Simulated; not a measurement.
# Ba2Ti2O6, r2SCAN: a self-consistent calculation at fixed positions

Program: an electronic-structure code (development build), plane waves with its own PAW datasets. The cell matches entry 1559964 of the Crystallography Open Database, at 1.001 times its volume per atom.

## Input

Lengths are in Å, energies in eV and positions fractional. Keys for the starting density, mixing and convergence are left out.

```yaml
crystal:
  lattice:
    - [3.99167624, 3.99167624, 0.0]
    - [3.99167624, -3.99167624, 0.0]
    - [0.0, 0.0, 4.024236]
  atoms:
    - { symbol: Ba, position: [0.0, 0.0, 0.0] }
    - { symbol: Ba, position: [0.5, 0.5, 0.0] }
    - { symbol: Ti, position: [0.0, 0.5, 0.522] }
    - { symbol: Ti, position: [0.5, 0.0, 0.522] }
    - { symbol: O, position: [0.0, 0.5, 0.979] }
    - { symbol: O, position: [0.5, 0.0, 0.979] }
    - { symbol: O, position: [0.25, 0.25, 0.488] }
    - { symbol: O, position: [0.75, 0.75, 0.488] }
    - { symbol: O, position: [0.25, 0.75, 0.488] }
    - { symbol: O, position: [0.75, 0.25, 0.488] }
kpoints:
  mp_grid: { grid: [3, 3, 5], shift: [0.0, 0.0, 0.0] }
magnetization:
  spin_polarized: false
scf:
  occupations: { method: tetrahedron }
hamiltonian:
  pseudopotentials: { kind: paw }
  xc: r2scan
basis:
  ecutwfc: 500
```

## Result

- Free energy: -20367.6251 eV per cell, -2036.7625 eV per atom (its zero depends on the PAW datasets)
- Valence electrons: 80
- k-points at the start of the run: 9
- Spin: not polarised

Electrons near each atom are the smooth valence density's integral over a sphere (radii in Å: Ba 1.40, Ti 1.40, O 0.95). The spheres may overlap, only waves up to 11 Å⁻¹ are summed, and the values aren't ionic charges.

| Atom | Electrons |
|---|---|
| Ba 1 | 7.44 |
| Ba 2 | 7.44 |
| Ti 3 | 11.78 |
| Ti 4 | 11.78 |
| O 5 | 5.76 |
| O 6 | 5.76 |
| O 7 | 5.75 |
| O 8 | 5.75 |
| O 9 | 5.75 |
| O 10 | 5.75 |

Long-wave Fourier components of the smooth valence density, as its integral over the cell times exp(-iG·r), in electrons:

| h k l | d, Å | Re | Im |
|---|---|---|---|
| 0 0 1 | 4.024 | -17.0 | 2.23 |
| 1 1 0 | 3.992 | -17.0 | 0.00 |
| 1 -1 0 | 3.992 | -17.0 | 0.00 |
| 1 1 1 | 2.834 | 10.9 | -3.10 |
| 1 1 -1 | 2.834 | 10.9 | 3.10 |
| 1 -1 1 | 2.834 | 10.9 | -3.10 |
| 1 -1 -1 | 2.834 | 10.9 | 3.10 |
| 0 2 0 | 2.822 | 10.9 | 0.00 |
| 2 0 0 | 2.822 | 10.9 | 0.00 |
| 0 2 1 | 2.311 | 14.2 | 3.68 |
| 0 2 -1 | 2.311 | 14.2 | -3.68 |
| 2 0 1 | 2.311 | 14.2 | 3.68 |
| 2 0 -1 | 2.311 | 14.2 | -3.68 |
| 0 0 2 | 2.012 | 29.2 | 0.92 |

This state isn't known to be the ground state.
